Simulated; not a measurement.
# Ca8Ga8Pt8, a composed functional: a self-consistent calculation at fixed positions

Program: an electronic-structure code (development build), plane waves with its own PAW datasets. The cell is disordered. It was generated, and needn't be a real material.

## Input

Lengths are in Å, energies in eV and positions fractional. Keys for the starting density, mixing and convergence are left out.

```yaml
crystal:
  lattice:
    - [7.950338, -0.622109, 1.077259]
    - [-0.605971, 8.477354, 0.156753]
    - [-1.656481, 0.636606, 7.336711]
  atoms:
    - { symbol: Ca, position: [0.123656, 0.467073, 0.745925] }
    - { symbol: Ca, position: [0.903369, 0.338559, 0.064624] }
    - { symbol: Ca, position: [0.776891, 0.586451, 0.657283] }
    - { symbol: Ca, position: [0.875723, 0.032238, 0.848828] }
    - { symbol: Ca, position: [0.760076, 0.780397, 0.187449] }
    - { symbol: Ca, position: [0.237484, 0.836756, 0.822176] }
    - { symbol: Ca, position: [0.990559, 0.931786, 0.496631] }
    - { symbol: Ca, position: [0.582995, 0.873471, 0.508113] }
    - { symbol: Ga, position: [0.569681, 0.711584, 0.867154] }
    - { symbol: Ga, position: [0.629428, 0.239538, 0.840073] }
    - { symbol: Ga, position: [0.658121, 0.115361, 0.226947] }
    - { symbol: Ga, position: [0.446226, 0.432037, 0.874421] }
    - { symbol: Ga, position: [0.257929, 0.168361, 0.873417] }
    - { symbol: Ga, position: [0.171101, 0.366473, 0.33024] }
    - { symbol: Ga, position: [0.365193, 0.615583, 0.098832] }
    - { symbol: Ga, position: [0.550186, 0.969245, 0.96712] }
    - { symbol: Pt, position: [0.334528, 0.891887, 0.192784] }
    - { symbol: Pt, position: [0.485759, 0.355011, 0.208102] }
    - { symbol: Pt, position: [0.127054, 0.105608, 0.177317] }
    - { symbol: Pt, position: [0.585225, 0.212183, 0.514183] }
    - { symbol: Pt, position: [0.237567, 0.71614, 0.47913] }
    - { symbol: Pt, position: [0.057805, 0.658231, 0.11052] }
    - { symbol: Pt, position: [0.919191, 0.2535, 0.517228] }
    - { symbol: Pt, position: [0.439406, 0.475147, 0.513441] }
kpoints:
  mp_grid: { grid: [3, 2, 3], shift: [0.0, 0.0, 0.5] }
magnetization:
  spin_polarized: false
scf:
  occupations: { method: fermi_dirac, width: 0.0654 }
  lower_state_search: "off"
hamiltonian:
  pseudopotentials: { kind: paw }
  xc:
    exchange: { pbe: { weight: 1.0, kappa: 0.584, mu: 0.1209 } }
    correlation: lda
basis:
  ecutwfc: 420
```

## Result

- Free energy: -144254.0757 eV per cell, -6010.5865 eV per atom (its zero depends on the PAW datasets)
- Energy extrapolated to zero smearing: -144253.9890 eV per cell
- Valence electrons: 328
- k-points at the start of the run: 10
- Spin: not polarised

Electrons near each atom are the smooth valence density's integral over a sphere (radii in Å: Ca 1.40, Ga 1.40, Pt 1.40). The spheres may overlap, only waves up to 11 Å⁻¹ are summed, and the values aren't ionic charges.

| Atom | Electrons |
|---|---|
| Ca 1 | 8.64 |
| Ca 2 | 8.64 |
| Ca 3 | 8.55 |
| Ca 4 | 8.60 |
| Ca 5 | 8.59 |
| Ca 6 | 8.68 |
| Ca 7 | 8.60 |
| Ca 8 | 8.65 |
| Ga 9 | 12.33 |
| Ga 10 | 12.33 |
| Ga 11 | 12.19 |
| Ga 12 | 12.43 |
| Ga 13 | 12.03 |
| Ga 14 | 12.07 |
| Ga 15 | 12.27 |
| Ga 16 | 12.47 |
| Pt 17 | 17.13 |
| Pt 18 | 17.05 |
| Pt 19 | 17.02 |
| Pt 20 | 17.11 |
| Pt 21 | 17.00 |
| Pt 22 | 16.95 |
| Pt 23 | 16.98 |
| Pt 24 | 17.01 |

Long-wave Fourier components of the smooth valence density, as the integral over the cell of the density times exp(-iG·r), in electrons:

| h k l | d, Å | Re | Im |
|---|---|---|---|
| 0 1 0 | 8.363 | -4.63 | -21.1 |
| 1 0 0 | 7.938 | -39.9 | -29.1 |
| 0 0 1 | 7.473 | 11.3 | -25.1 |
| 1 -1 0 | 6.192 | -15.8 | 16.0 |
| 0 1 1 | 5.891 | 15.0 | 2.95 |
| 1 0 -1 | 5.665 | 14.8 | -1.97 |
| 1 1 0 | 5.403 | 36.5 | 22.1 |
| 0 1 -1 | 5.301 | 13.1 | 23.9 |
| 1 0 1 | 5.242 | -33.7 | -18.4 |
| 1 -1 -1 | 5.131 | 5.49 | -17.5 |
| 1 -1 1 | 4.473 | 3.07 | -0.09 |
| 1 1 1 | 4.411 | -16.5 | -10.9 |
| 1 1 -1 | 4.347 | -29.4 | -12.0 |
| 0 2 0 | 4.182 | -27.9 | 1.14 |

This state isn't known to be the ground state.
